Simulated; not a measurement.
# Pd2Rb2Cl6, a composed functional: a self-consistent calculation at fixed positions

Program: an electronic-structure code (development build), plane waves with its own PAW datasets. The cell is a known structure type with other elements put in, at an estimated volume. It was generated, and needn't be a real material.

## Input

Lengths are in Å, energies in eV and positions fractional. Keys for the starting density, mixing and convergence are left out.

```yaml
crystal:
  lattice:
    - [0.0, 7.31199199, 0.0]
    - [7.31199199, 0.0, 0.0]
    - [3.65599649, 3.65599649, -5.30583181]
  atoms:
    - { symbol: Pd, position: [0.0, 0.0, 0.0] }
    - { symbol: Pd, position: [0.5, 0.5, 0.0] }
    - { symbol: Rb, position: [0.75, 0.25, 0.5] }
    - { symbol: Rb, position: [0.25, 0.75, 0.5] }
    - { symbol: Cl, position: [0.288, 0.288, 0.424] }
    - { symbol: Cl, position: [0.712, 0.712, 0.576] }
    - { symbol: Cl, position: [0.228, 0.228, 0.0] }
    - { symbol: Cl, position: [0.228, 0.772, 0.0] }
    - { symbol: Cl, position: [0.772, 0.772, 0.0] }
    - { symbol: Cl, position: [0.772, 0.228, 0.0] }
kpoints:
  mp_grid: { grid: [3, 3, 4], shift: [0.5, 0.5, 0.5] }
magnetization:
  spin_polarized: false
scf:
  occupations: { method: fermi_dirac, width: 0.0386 }
  lower_state_search: "off"
hamiltonian:
  pseudopotentials: { kind: paw }
  xc: { exchange: { b88: 0.41, rpw86: 0.59 }, correlation: pbe }
basis:
  ecutwfc: 420
```

## Result

- Free energy: -27153.3061 eV per cell, -2715.3306 eV per atom (its zero depends on the PAW datasets)
- Energy extrapolated to zero smearing: -27153.2977 eV per cell
- Valence electrons: 96
- k-points at the start of the run: 12
- Spin: not polarised

Electrons near each atom are the smooth valence density's integral over a sphere (radii in Å: Pd 1.40, Rb 1.40, Cl 1.28). The spheres may overlap, only waves up to 11 Å⁻¹ are summed, and the values aren't ionic charges.

| Atom | Electrons |
|---|---|
| Pd 1 | 17.22 |
| Pd 2 | 17.15 |
| Rb 3 | 7.42 |
| Rb 4 | 7.42 |
| Cl 5 | 6.26 |
| Cl 6 | 6.26 |
| Cl 7 | 6.20 |
| Cl 8 | 6.20 |
| Cl 9 | 6.20 |
| Cl 10 | 6.20 |

Long-wave Fourier components of the smooth valence density, as its integral over the cell times exp(-iG·r), in electrons:

| h k l | d, Å | Re | Im |
|---|---|---|---|
| 0 1 0 | 6.021 | 0.47 | 0.00 |
| 0 1 1 | 6.021 | 0.47 | 0.00 |
| 1 0 0 | 6.021 | 0.47 | 0.00 |
| 1 0 1 | 6.021 | 0.47 | 0.00 |
| 0 0 1 | 5.306 | 29.9 | 0.00 |
| 1 1 1 | 5.170 | 28.9 | 0.00 |
| 1 -1 0 | 5.170 | 28.9 | 0.00 |
| 1 1 2 | 3.703 | 29.2 | 0.00 |
| 1 1 0 | 3.703 | 29.2 | 0.00 |
| 1 -1 1 | 3.703 | 29.2 | 0.00 |
| 1 -1 -1 | 3.703 | 29.2 | 0.00 |
| 0 2 1 | 3.656 | 28.4 | 0.00 |
| 2 0 1 | 3.656 | 28.4 | 0.00 |
| 0 1 2 | 3.184 | 7.12 | 0.00 |

This state isn't known to be the ground state.
